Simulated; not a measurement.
# Mn2VGa, HSE06 with spin-orbit coupling: a self-consistent calculation at fixed positions

Program: an electronic-structure code (development build), plane waves with its own PAW datasets. The cell matches entry 1523348 of the Crystallography Open Database, at 1.008 times its volume per atom.

## Input

Lengths are in Å, energies in eV and positions fractional. Keys for the starting density, mixing and convergence are left out.

```yaml
crystal:
  lattice:
    - [0.0, 3.055146, 3.055146]
    - [3.055146, 0.0, 3.055146]
    - [3.055146, 3.055146, 0.0]
  atoms:
    - { symbol: Mn, position: [0.25, 0.25, 0.25], spin: 4.5, spin_axis: [0.70711, 0.70711, 0.0] }
    - { symbol: Mn, position: [0.75, 0.75, 0.75], spin: 4.5, spin_axis: [0.70711, 0.70711, 0.0] }
    - { symbol: V, position: [0.5, 0.5, 0.5], spin: 2, spin_axis: [0.70711, 0.70711, 0.0] }
    - { symbol: Ga, position: [0.0, 0.0, 0.0] }
kpoints:
  mp_grid: { grid: [3, 3, 3], shift: [0, 0, 0] }
magnetization:
  noncollinear: true
  spin_orbit: true
scf:
  occupations: { method: fermi_dirac }
hamiltonian:
  pseudopotentials: { kind: paw_fr }
  xc: hse06
basis:
  ecutwfc: 420
```

## Result

The hybrid ran on the mesh above. Its free energy and density were then corrected to a 5×5×5 mesh, by adding the change that a PBE run showed between the two meshes.

- Free energy: -14490.7383 eV per cell, -3622.6846 eV per atom (its zero depends on the PAW datasets)
- Valence electrons: 56
- k-points at the start of the run: 8
- Spin: spinor wavefunctions
- Total spin moment of the cell: about (3.6, 3.6, 0.0) μB

Electrons near each atom are the smooth valence density's integral over a sphere (radii in Å: Mn 1.40, V 1.40, Ga 1.40). The spheres may overlap, only waves up to 11 Å⁻¹ are summed, and the values aren't ionic charges. The spin moments are the program's own, under a smooth weight round each atom that overlaps its neighbours', so an atom can show some of a neighbour's spin and they needn't add up to the total.

| Atom | Electrons | Spin moment (x, y, z), μB |
|---|---|---|
| Mn 1 | 14.45 | 2.48, 2.48, 0.00 |
| Mn 2 | 14.45 | 2.48, 2.48, 0.00 |
| V 3 | 12.25 | -1.60, -1.60, 0.00 |
| Ga 4 | 12.31 | 0.00, 0.00, 0.00 |

Long-wave Fourier components of the smooth valence density, as the integral over the cell of the density times exp(-iG·r), in electrons:

| h k l | d, Å | Re | Im |
|---|---|---|---|
| 0 0 1 | 3.528 | 0.60 | 0.00 |
| 0 1 0 | 3.528 | 0.60 | 0.00 |
| 1 0 0 | 3.528 | 0.60 | 0.00 |
| 1 1 1 | 3.528 | 0.60 | 0.00 |
| 0 1 1 | 3.055 | -3.30 | 0.00 |
| 1 0 1 | 3.055 | -3.30 | 0.00 |
| 1 1 0 | 3.055 | -3.30 | 0.00 |
| 0 1 -1 | 2.160 | 29.7 | 0.00 |
| 1 0 -1 | 2.160 | 29.7 | 0.00 |
| 1 1 2 | 2.160 | 29.7 | 0.00 |
| 1 2 1 | 2.160 | 29.7 | 0.00 |
| 1 -1 0 | 2.160 | 29.7 | 0.00 |
| 2 1 1 | 2.160 | 29.7 | 0.00 |
| 1 1 -1 | 1.842 | 1.33 | 0.00 |

This state isn't known to be the ground state. The atoms' spin moments are those before the correction to the finer mesh.
